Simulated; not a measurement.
# In9Ru3Tm3, PBE: a self-consistent calculation at fixed positions

Program: an electronic-structure code (development build), plane waves with its own PAW datasets. The cell is a known structure type with other elements put in, then strained and with its atoms displaced. It was generated, and needn't be a real material.

## Input

Lengths are in Å, energies in eV and positions fractional. Keys for the starting density, mixing and convergence are left out.

```yaml
crystal:
  lattice:
    - [6.727424, -0.021958, 0.002427]
    - [-0.021958, 6.718478, 0.033515]
    - [0.002427, 0.033515, 6.707816]
  atoms:
    - { symbol: In, position: [0.496646, 0.492448, 0.484562] }
    - { symbol: In, position: [0.187251, 0.192901, 0.218769] }
    - { symbol: In, position: [0.778586, 0.195366, 0.222818] }
    - { symbol: In, position: [0.790484, 0.775101, 0.211388] }
    - { symbol: In, position: [0.186622, 0.789928, 0.225087] }
    - { symbol: In, position: [0.193912, 0.798344, 0.794781] }
    - { symbol: In, position: [0.79741, 0.808413, 0.80588] }
    - { symbol: In, position: [0.77267, 0.196177, 0.782372] }
    - { symbol: In, position: [0.208525, 0.239001, 0.764137] }
    - { symbol: Ru, position: [0.497091, 0.999291, 0.012966] }
    - { symbol: Ru, position: [0.01359, 0.505582, 0.005172] }
    - { symbol: Ru, position: [0.990461, 0.990835, 0.49362] }
    - { symbol: Tm, position: [0.014134, 0.507469, 0.495925] }
    - { symbol: Tm, position: [0.501135, 0.978704, 0.495114] }
    - { symbol: Tm, position: [0.499103, 0.493051, 0.001116] }
kpoints:
  mp_grid: { grid: [3, 3, 3], shift: [0.0, 0.0, 0.5] }
magnetization:
  spin_polarized: false
scf:
  occupations: { method: fermi_dirac }
  lower_state_search: "off"
hamiltonian:
  pseudopotentials: { kind: paw }
  xc: pbe
basis:
  ecutwfc: 420
```

## Result

- Free energy: -106752.4215 eV per cell, -7116.8281 eV per atom (its zero depends on the PAW datasets)
- Energy extrapolated to zero smearing: -106751.7975 eV per cell
- Valence electrons: 234
- k-points at the start of the run: 14
- Spin: not polarised

Electrons near each atom are the smooth valence density's integral over a sphere (radii in Å: In 1.40, Ru 1.40, Tm 1.40). The spheres may overlap, only waves up to 11 Å⁻¹ are summed, and the values aren't ionic charges.

| Atom | Electrons |
|---|---|
| In 1 | 11.47 |
| In 2 | 11.76 |
| In 3 | 11.74 |
| In 4 | 11.82 |
| In 5 | 11.85 |
| In 6 | 11.74 |
| In 7 | 11.81 |
| In 8 | 11.70 |
| In 9 | 11.66 |
| Ru 10 | 15.13 |
| Ru 11 | 15.16 |
| Ru 12 | 15.31 |
| Tm 13 | 21.01 |
| Tm 14 | 20.97 |
| Tm 15 | 20.91 |

Long-wave Fourier components of the smooth valence density, as its integral over the cell times exp(-iG·r), in electrons:

| h k l | d, Å | Re | Im |
|---|---|---|---|
| 1 0 0 | 6.727 | 7.51 | -1.02 |
| 0 1 0 | 6.718 | 6.49 | 4.01 |
| 0 0 1 | 6.708 | 1.17 | -5.23 |
| 0 1 1 | 4.771 | -15.1 | -1.21 |
| 1 -1 0 | 4.769 | -15.6 | 2.49 |
| 1 0 1 | 4.752 | -16.5 | 1.71 |
| 1 0 -1 | 4.748 | -18.2 | 2.65 |
| 1 1 0 | 4.738 | -16.0 | 10.4 |
| 0 1 -1 | 4.723 | -19.2 | 0.20 |
| 1 -1 -1 | 3.899 | 13.3 | -4.57 |
| 1 1 1 | 3.884 | 5.65 | 2.04 |
| 1 -1 1 | 3.875 | 8.27 | -3.20 |
| 1 1 -1 | 3.856 | 14.0 | 2.23 |
| 2 0 0 | 3.364 | 35.0 | -10.3 |

This state isn't known to be the ground state.
